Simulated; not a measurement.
# Fe4O8H4, revPBE: a self-consistent calculation at fixed positions

Program: an electronic-structure code (development build), plane waves with its own PAW datasets. The cell matches entry 2211652 of the Crystallography Open Database, at 1.017 times its volume per atom.

## Input

Lengths are in Å, energies in eV and positions fractional. Keys for the starting density, mixing and convergence are left out.

```yaml
crystal:
  lattice:
    - [4.62357653, 0.0, 0.0]
    - [0.0, 10.0065704, 0.0]
    - [0.0, 0.0, 3.03465261]
  atoms:
    - { symbol: Fe, position: [0.04893, 0.85366, 0.25] }
    - { symbol: Fe, position: [0.95107, 0.14634, 0.75] }
    - { symbol: Fe, position: [0.54893, 0.64634, 0.75] }
    - { symbol: Fe, position: [0.45107, 0.35366, 0.25] }
    - { symbol: O, position: [0.7057, 0.19914, 0.25] }
    - { symbol: O, position: [0.2943, 0.80086, 0.75] }
    - { symbol: O, position: [0.2057, 0.30086, 0.75] }
    - { symbol: O, position: [0.7943, 0.69914, 0.25] }
    - { symbol: O, position: [0.1987, 0.05298, 0.25] }
    - { symbol: O, position: [0.8013, 0.94702, 0.75] }
    - { symbol: O, position: [0.6987, 0.44702, 0.75] }
    - { symbol: O, position: [0.3013, 0.55298, 0.25] }
    - { symbol: H, position: [0.379, 0.082, 0.25] }
    - { symbol: H, position: [0.621, 0.918, 0.75] }
    - { symbol: H, position: [0.879, 0.418, 0.75] }
    - { symbol: H, position: [0.121, 0.582, 0.25] }
kpoints:
  mp_grid: { grid: [4, 2, 6], shift: [0.0, 0.5, 0.0] }
magnetization:
  spin_polarized: false
scf:
  occupations: { method: fermi_dirac, width: 0.0582 }
  lower_state_search: "off"
hamiltonian:
  pseudopotentials: { kind: paw }
  xc: revpbe
basis:
  ecutwfc: 420
```

## Result

- Free energy: -22543.5027 eV per cell, -1408.9689 eV per atom (its zero depends on the PAW datasets)
- Energy extrapolated to zero smearing: -22543.4121 eV per cell
- Valence electrons: 116
- k-points at the start of the run: 12
- Spin: not polarised

Electrons near each atom are the smooth valence density's integral over a sphere (radii in Å: Fe 1.40, O 0.95, H 0.66). The spheres may overlap, only waves up to 11 Å⁻¹ are summed, and the values aren't ionic charges.

| Atom | Electrons |
|---|---|
| Fe 1 | 16.00 |
| Fe 2 | 16.00 |
| Fe 3 | 16.00 |
| Fe 4 | 16.00 |
| O 5 | 5.61 |
| O 6 | 5.61 |
| O 7 | 5.61 |
| O 8 | 5.61 |
| O 9 | 5.92 |
| O 10 | 5.92 |
| O 11 | 5.92 |
| O 12 | 5.92 |
| H 13 | 1.31 |
| H 14 | 1.31 |
| H 15 | 1.31 |
| H 16 | 1.31 |

Long-wave Fourier components of the smooth valence density, as its integral over the cell times exp(-iG·r), in electrons:

| h k l | d, Å | Re | Im |
|---|---|---|---|
| 0 2 0 | 5.003 | -13.5 | 0.00 |
| 1 1 0 | 4.197 | 33.0 | 0.00 |
| 1 -1 0 | 4.197 | 33.0 | 0.00 |
| 1 2 0 | 3.396 | 12.3 | 0.00 |
| 1 -2 0 | 3.396 | -12.3 | 0.00 |
| 1 3 0 | 2.705 | -31.2 | 0.00 |
| 1 -3 0 | 2.705 | -31.2 | 0.00 |
| 0 2 1 | 2.595 | 19.0 | 0.00 |
| 0 2 -1 | 2.595 | -19.0 | 0.00 |
| 1 0 1 | 2.537 | -13.6 | 0.00 |
| 1 0 -1 | 2.537 | 13.6 | 0.00 |
| 0 4 0 | 2.502 | -27.5 | 0.00 |
| 1 1 1 | 2.459 | 33.2 | 0.00 |
| 1 1 -1 | 2.459 | -33.2 | 0.00 |

This state isn't known to be the ground state.
